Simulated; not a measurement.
# NiCr2S4, PBE: a self-consistent calculation at fixed positions

Program: an electronic-structure code (development build), plane waves with its own PAW datasets. The cell is strained, with displaced atoms. It was generated, and needn't be a real material.

## Input

Lengths are in Å, energies in eV and positions fractional. Keys for the starting density, mixing and convergence are left out.

```yaml
crystal:
  lattice:
    - [0.006757, 3.436457, 0.016852]
    - [5.927156, 0.011735, 0.016591]
    - [-2.873905, 1.685121, -5.62169]
  atoms:
    - { symbol: Ni, position: [0.543553, 0.562993, 0.044247], spin: 2, spin_axis: [-0.35795, 0.61822, -0.69977] }
    - { symbol: Cr, position: [0.31803, 0.744875, 0.510503], spin: 3, spin_axis: [0.44139, 0.24246, 0.86394] }
    - { symbol: Cr, position: [0.742971, 0.238151, 0.500306], spin: 3, spin_axis: [-0.35795, 0.61822, -0.69977] }
    - { symbol: S, position: [0.881934, 0.464139, 0.223541] }
    - { symbol: S, position: [0.192739, 0.498296, 0.740336] }
    - { symbol: S, position: [0.315113, 0.954278, 0.248348] }
    - { symbol: S, position: [0.695952, 0.069835, 0.755139] }
kpoints:
  mp_grid: { grid: [6, 4, 3], shift: [0.0, 0.5, 0.5] }
magnetization:
  noncollinear: true
  spin_orbit: false
scf:
  occupations: { method: fermi_dirac }
hamiltonian:
  pseudopotentials: { kind: paw }
  xc: pbe
basis:
  ecutwfc: 420
```

## Result

- Free energy: -16206.1098 eV per cell, -2315.1585 eV per atom (its zero depends on the PAW datasets)
- Energy extrapolated to zero smearing: -16206.0475 eV per cell
- Valence electrons: 70
- k-points at the start of the run: 36
- Spin: spinor wavefunctions
- Total spin moment of the cell: about (0.7, 3.9, 1.3) μB

Electrons near each atom are the smooth valence density's integral over a sphere (radii in Å: Ni 1.38, Cr 1.40, S 1.32). The spheres may overlap, only waves up to 11 Å⁻¹ are summed, and the values aren't ionic charges. The spin moments are the program's own, under a smooth weight round each atom that overlaps its neighbours', so an atom can show some of a neighbour's spin and they needn't add up to the total.

| Atom | Electrons | Spin moment (x, y, z), μB |
|---|---|---|
| Ni 1 | 18.03 | -0.10, -0.62, -0.20 |
| Cr 2 | 13.27 | 0.40, 2.37, 0.79 |
| Cr 3 | 13.62 | 0.35, 2.17, 0.69 |
| S 4 | 5.53 | -0.02, -0.12, -0.04 |
| S 5 | 5.51 | -0.01, -0.04, -0.01 |
| S 6 | 5.50 | -0.01, -0.09, -0.03 |
| S 7 | 5.35 | -0.01, -0.09, -0.03 |

Long-wave Fourier components of the smooth valence density, as the integral over the cell of the density times exp(-iG·r), in electrons:

| h k l | d, Å | Re | Im |
|---|---|---|---|
| 0 0 1 | 5.622 | -7.91 | -3.64 |
| 0 1 0 | 5.270 | -14.9 | 4.56 |
| 0 1 -1 | 5.216 | -18.3 | 2.12 |
| 1 0 0 | 3.295 | -17.1 | 4.01 |
| 1 0 1 | 3.277 | -7.39 | 5.86 |
| 0 1 1 | 3.186 | -10.6 | 8.33 |
| 0 1 -2 | 3.150 | -14.1 | -2.71 |
| 1 1 0 | 2.978 | 26.0 | -10.6 |
| 1 -1 1 | 2.967 | 22.8 | -6.23 |
| 0 2 -1 | 2.963 | 26.0 | -3.65 |
| 0 0 2 | 2.811 | 19.9 | -9.20 |
| 1 -1 0 | 2.640 | -8.59 | 6.39 |
| 0 2 0 | 2.635 | -1.20 | -10.4 |
| 1 1 -1 | 2.634 | 2.60 | -4.32 |

This state isn't known to be the ground state.
